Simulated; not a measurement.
# Yb4Se3S, r2SCAN: a self-consistent calculation at fixed positions

Program: an electronic-structure code (development build), plane waves with its own PAW datasets. The cell is a crystal's, with a point defect. It was generated, and needn't be a real material.

## Input

Lengths are in Å, energies in eV and positions fractional. Keys for the starting density, mixing and convergence are left out.

```yaml
crystal:
  lattice:
    - [-5.670632, -0.028203, 0.061127]
    - [-0.061127, -0.038951, 5.84849]
    - [2.832956, 5.669674, 2.854731]
  atoms:
    - { symbol: Yb, position: [0.98236, 0.990668, 0.016878] }
    - { symbol: Yb, position: [0.488923, 0.500901, 0.005314] }
    - { symbol: Yb, position: [0.733414, 0.75919, 0.492778] }
    - { symbol: Yb, position: [0.235308, 0.256954, 0.486442] }
    - { symbol: Se, position: [0.764911, 0.260486, 0.512413] }
    - { symbol: Se, position: [0.236172, 0.750236, 0.498797] }
    - { symbol: S, position: [0.979192, 0.510937, 0.979312] }
    - { symbol: Se, position: [0.511554, 0.997069, 0.013572] }
kpoints:
  mp_grid: { grid: [4, 4, 3], shift: [0.0, 0.5, 0.0] }
magnetization:
  spin_polarized: false
scf:
  occupations: { method: fermi_dirac }
  lower_state_search: standard
hamiltonian:
  pseudopotentials: { kind: paw }
  xc: r2scan
basis:
  ecutwfc: 500
```

## Result

- Free energy: -72581.6594 eV per cell, -9072.7074 eV per atom (its zero depends on the PAW datasets)
- Energy extrapolated to zero smearing: -72581.5381 eV per cell
- Valence electrons: 150
- k-points at the start of the run: 24
- Spin: not polarised

Electrons near each atom are the smooth valence density's integral over a sphere (radii in Å: Yb 1.40, Se 1.40, S 1.32). The spheres may overlap, only waves up to 11 Å⁻¹ are summed, and the values aren't ionic charges.

| Atom | Electrons |
|---|---|
| Yb 1 | 22.12 |
| Yb 2 | 22.05 |
| Yb 3 | 22.11 |
| Yb 4 | 22.06 |
| Se 5 | 15.26 |
| Se 6 | 15.29 |
| S 7 | 5.43 |
| Se 8 | 15.29 |

Long-wave Fourier components of the smooth valence density, as its integral over the cell times exp(-iG·r), in electrons:

| h k l | d, Å | Re | Im |
|---|---|---|---|
| 0 0 1 | 5.675 | -9.48 | -5.28 |
| 0 1 0 | 5.226 | 8.67 | 1.94 |
| 0 1 1 | 5.170 | 10.2 | -1.56 |
| 1 0 -1 | 5.092 | -9.90 | 2.12 |
| 1 0 0 | 5.052 | -7.06 | 2.45 |
| 1 1 0 | 4.114 | 8.48 | 2.14 |
| 1 -1 -1 | 4.028 | 8.66 | 3.37 |
| 1 1 -1 | 3.357 | 31.0 | 5.77 |
| 1 1 1 | 3.305 | 31.8 | 8.25 |
| 1 -1 0 | 3.288 | 31.1 | 7.11 |
| 1 -1 -2 | 3.281 | 30.8 | 4.57 |
| 0 1 -1 | 3.196 | 8.39 | 4.07 |
| 1 0 -2 | 3.161 | -10.5 | 1.66 |
| 0 1 2 | 3.157 | 7.10 | -3.26 |

This state isn't known to be the ground state.
